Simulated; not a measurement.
# Rb2CrCl4, PBE: a self-consistent calculation at fixed positions

Program: an electronic-structure code (development build), plane waves with its own PAW datasets. The cell is disordered. It was generated, and needn't be a real material.

## Input

Lengths are in Å, energies in eV and positions fractional. Keys for the starting density, mixing and convergence are left out.

```yaml
crystal:
  lattice:
    - [6.225058, 0.810608, -1.306801]
    - [-0.640442, 5.665492, -0.134749]
    - [0.193462, -0.196002, 6.281021]
  atoms:
    - { symbol: Rb, position: [0.339014, 0.930987, 0.690224] }
    - { symbol: Rb, position: [0.78479, 0.295818, 0.458393] }
    - { symbol: Cr, position: [0.912136, 0.046682, 0.969269] }
    - { symbol: Cl, position: [0.274068, 0.417626, 0.415222] }
    - { symbol: Cl, position: [0.201154, 0.416789, 0.003524] }
    - { symbol: Cl, position: [0.672372, 0.777314, 0.187621] }
    - { symbol: Cl, position: [0.563943, 0.439169, 0.890064] }
kpoints:
  mp_grid: { grid: [3, 3, 3], shift: [0.5, 0.5, 0.0] }
magnetization:
  spin_polarized: false
scf:
  occupations: { method: fermi_dirac }
  lower_state_search: "off"
hamiltonian:
  pseudopotentials: { kind: paw }
  xc: pbe
basis:
  ecutwfc: 420
```

## Result

- Free energy: -14231.0604 eV per cell, -2033.0086 eV per atom (its zero depends on the PAW datasets)
- Energy extrapolated to zero smearing: -14230.7885 eV per cell
- Valence electrons: 60
- k-points at the start of the run: 14
- Spin: not polarised

Electrons near each atom are the smooth valence density's integral over a sphere (radii in Å: Rb 1.40, Cr 1.40, Cl 1.28). The spheres may overlap, only waves up to 11 Å⁻¹ are summed, and the values aren't ionic charges.

| Atom | Electrons |
|---|---|
| Rb 1 | 7.45 |
| Rb 2 | 7.46 |
| Cr 3 | 12.58 |
| Cl 4 | 6.18 |
| Cl 5 | 6.10 |
| Cl 6 | 6.15 |
| Cl 7 | 6.16 |

Long-wave Fourier components of the smooth valence density, as its integral over the cell times exp(-iG·r), in electrons:

| h k l | d, Å | Re | Im |
|---|---|---|---|
| 1 0 0 | 6.310 | 0.75 | 3.42 |
| 0 0 1 | 6.178 | 10.3 | 2.22 |
| 0 1 0 | 5.693 | 1.17 | -9.62 |
| 1 0 -1 | 4.865 | 1.38 | 7.11 |
| 0 1 -1 | 4.306 | 4.89 | -4.44 |
| 1 1 0 | 4.251 | 9.68 | 0.69 |
| 1 -1 0 | 4.203 | 8.24 | 13.0 |
| 0 1 1 | 4.076 | 7.69 | 7.02 |
| 1 0 1 | 4.069 | 11.9 | 3.09 |
| 1 1 -1 | 3.798 | 0.83 | -2.36 |
| 1 -1 -1 | 3.607 | 8.00 | 12.8 |
| 1 -1 1 | 3.357 | 21.3 | 4.83 |
| 1 1 1 | 3.266 | 9.56 | 12.2 |
| 2 0 0 | 3.155 | -7.79 | 7.64 |

This state isn't known to be the ground state.
